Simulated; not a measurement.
# SmBi, a composed functional: a self-consistent calculation at fixed positions

Program: an electronic-structure code (development build), plane waves with its own PAW datasets. The cell is a known structure type with other elements put in, then strained and with its atoms displaced. It was generated, and needn't be a real material.

## Input

Lengths are in Å, energies in eV and positions fractional. Keys for the starting density, mixing and convergence are left out.

```yaml
crystal:
  lattice:
    - [0.026735, 3.213348, 3.277575]
    - [3.317687, -0.002917, 3.307226]
    - [3.298229, 3.223541, 0.016542]
  atoms:
    - { symbol: Sm, position: [0.017564, 0.987167, 0.995885] }
    - { symbol: Bi, position: [0.527826, 0.491254, 0.505927] }
kpoints:
  mp_grid: { grid: [5, 5, 5], shift: [0.0, 0.0, 0.5] }
magnetization:
  spin_polarized: false
scf:
  occupations: { method: gaussian, width: 0.2968 }
  lower_state_search: "off"
hamiltonian:
  pseudopotentials: { kind: paw }
  xc: { exchange: pbe, correlation: pbe }
basis:
  ecutwfc: 420
```

## Result

- Free energy: -20638.4609 eV per cell, -10319.2304 eV per atom (its zero depends on the PAW datasets)
- Energy extrapolated to zero smearing: -20637.9452 eV per cell
- Valence electrons: 31
- k-points at the start of the run: 63
- Spin: not polarised

Electrons near each atom are the smooth valence density's integral over a sphere (radii in Å: Sm 1.40, Bi 1.40). The spheres may overlap, only waves up to 11 Å⁻¹ are summed, and the values aren't ionic charges.

| Atom | Electrons |
|---|---|
| Sm 1 | 13.63 |
| Bi 2 | 13.01 |

Long-wave Fourier components of the smooth valence density, as its integral over the cell times exp(-iG·r), in electrons:

| h k l | d, Å | Re | Im |
|---|---|---|---|
| 0 1 0 | 3.791 | 0.57 | 0.30 |
| 1 1 1 | 3.786 | 0.72 | 1.51 |
| 0 0 1 | 3.761 | 0.61 | 0.64 |
| 1 0 0 | 3.745 | 0.69 | 0.56 |
| 0 1 1 | 3.294 | 18.0 | 1.15 |
| 1 1 0 | 3.284 | 18.0 | -1.32 |
| 1 0 1 | 3.220 | 17.5 | -2.57 |
| 1 2 1 | 2.342 | 12.2 | -0.07 |
| 1 0 -1 | 2.310 | 11.9 | -1.64 |
| 1 1 2 | 2.305 | 11.8 | -0.92 |
| 0 1 -1 | 2.304 | 11.9 | 0.86 |
| 1 -1 0 | 2.300 | 11.6 | -2.47 |
| 2 1 1 | 2.294 | 11.5 | -2.51 |
| 1 2 2 | 1.990 | 0.89 | 1.13 |

This state isn't known to be the ground state.
